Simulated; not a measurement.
# Ag, PBE: a self-consistent calculation at fixed positions

Program: an electronic-structure code (development build), plane waves with its own PAW datasets. The system is an isolated atom, molecule or cluster in a periodic box.

## Input

Lengths are in Å, energies in eV and positions fractional. Keys for the starting density, mixing and convergence are left out.

```yaml
crystal:
  lattice:
    - [6.374826, 0.0, 0.0]
    - [0.0, 6.899512, 0.0]
    - [0.0, 0.0, 9.153751]
  atoms:
    - { symbol: Ag, position: [0.686632, 0.996426, 0.0903] }
kpoints:
  mp_grid: { grid: [1, 1, 1], shift: [0.0, 0.0, 0.0] }
magnetization:
  spin_polarized: false
scf:
  occupations: { method: fermi_dirac }
  lower_state_search: "off"
hamiltonian:
  pseudopotentials: { kind: paw }
  xc: pbe
basis:
  ecutwfc: 420
```

## Result

- Free energy: -7588.1042 eV per cell, -7588.1042 eV per atom (its zero depends on the PAW datasets)
- Energy extrapolated to zero smearing: -7588.0349 eV per cell
- Valence electrons: 19
- k-points at the start of the run: 1
- Spin: not polarised

Electrons near each atom are the smooth valence density's integral over a sphere (radii in Å: Ag 1.40). The spheres may overlap, only waves up to 11 Å⁻¹ are summed, and the values aren't ionic charges.

| Atom | Electrons |
|---|---|
| Ag 1 | 17.77 |

Long-wave Fourier components of the smooth valence density, as its integral over the cell times exp(-iG·r), in electrons:

| h k l | d, Å | Re | Im |
|---|---|---|---|
| 0 0 1 | 9.154 | 15.2 | -9.70 |
| 0 1 0 | 6.899 | 17.4 | 0.39 |
| 1 0 0 | 6.375 | -6.64 | 15.8 |
| 0 1 1 | 5.510 | 14.2 | -8.59 |
| 0 1 -1 | 5.510 | 13.8 | 9.22 |
| 1 0 1 | 5.231 | 2.75 | 16.1 |
| 1 0 -1 | 5.231 | -13.4 | 9.30 |
| 1 1 0 | 4.682 | -6.46 | 14.4 |
| 1 -1 0 | 4.682 | -5.80 | 14.7 |
| 0 0 2 | 4.577 | 6.64 | -14.2 |
| 1 1 1 | 4.168 | 2.22 | 15.0 |
| 1 1 -1 | 4.168 | -12.7 | 8.34 |
| 1 -1 1 | 4.168 | 2.89 | 14.9 |
| 1 -1 -1 | 4.168 | -12.3 | 8.90 |

This state isn't known to be the ground state.
